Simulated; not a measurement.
# Ca2Co2Ga4, r2SCAN: a self-consistent calculation at fixed positions

Program: an electronic-structure code (development build), plane waves with its own PAW datasets. The cell is disordered. It was generated, and needn't be a real material.

## Input

Lengths are in Å, energies in eV and positions fractional. Keys for the starting density, mixing and convergence are left out.

```yaml
crystal:
  lattice:
    - [4.671117, 0.176738, 0.125371]
    - [0.279501, 5.368348, 0.138114]
    - [0.291677, 0.315159, 6.054059]
  atoms:
    - { symbol: Ca, position: [0.818713, 0.349626, 0.059353] }
    - { symbol: Ca, position: [0.970504, 0.667636, 0.629659] }
    - { symbol: Co, position: [0.545864, 0.913801, 0.011255] }
    - { symbol: Co, position: [0.050361, 0.828832, 0.056423] }
    - { symbol: Ga, position: [0.498603, 0.546141, 0.41721] }
    - { symbol: Ga, position: [0.3417, 0.000168, 0.39595] }
    - { symbol: Ga, position: [0.266805, 0.202597, 0.75023] }
    - { symbol: Ga, position: [0.802777, 0.157691, 0.499931] }
kpoints:
  mp_grid: { grid: [4, 4, 3], shift: [0.5, 0.5, 0.5] }
magnetization:
  spin_polarized: false
scf:
  occupations: { method: cold, width: 0.2167 }
  lower_state_search: "off"
hamiltonian:
  pseudopotentials: { kind: paw }
  xc: r2scan
basis:
  ecutwfc: 500
```

## Result

- Free energy: -29064.1823 eV per cell, -3633.0228 eV per atom (its zero depends on the PAW datasets)
- Energy extrapolated to zero smearing: -29064.1849 eV per cell
- Valence electrons: 106
- k-points at the start of the run: 24
- Spin: not polarised

Electrons near each atom are the smooth valence density's integral over a sphere (radii in Å: Ca 1.40, Co 1.39, Ga 1.40). The spheres may overlap, only waves up to 11 Å⁻¹ are summed, and the values aren't ionic charges.

| Atom | Electrons |
|---|---|
| Ca 1 | 8.57 |
| Ca 2 | 8.66 |
| Co 3 | 16.55 |
| Co 4 | 16.41 |
| Ga 5 | 12.17 |
| Ga 6 | 12.27 |
| Ga 7 | 12.13 |
| Ga 8 | 12.21 |

Long-wave Fourier components of the smooth valence density, as its integral over the cell times exp(-iG·r), in electrons:

| h k l | d, Å | Re | Im |
|---|---|---|---|
| 0 0 1 | 6.035 | 1.32 | -4.74 |
| 0 1 0 | 5.341 | 21.9 | 4.77 |
| 1 0 0 | 4.646 | -4.10 | -2.07 |
| 0 1 1 | 4.154 | 21.9 | 13.4 |
| 0 1 -1 | 3.861 | 1.96 | 18.3 |
| 1 0 1 | 3.812 | 12.2 | 9.43 |
| 1 1 0 | 3.662 | -0.32 | -5.22 |
| 1 0 -1 | 3.563 | 2.02 | -5.48 |
| 1 -1 0 | 3.367 | -7.72 | -11.6 |
| 1 1 1 | 3.289 | -18.2 | -13.5 |
| 0 0 2 | 3.018 | 33.0 | -2.73 |
| 1 1 -1 | 2.994 | -4.81 | 19.8 |
| 1 -1 1 | 2.946 | -8.20 | 4.32 |
| 1 -1 -1 | 2.935 | -8.01 | -10.7 |

This state isn't known to be the ground state.
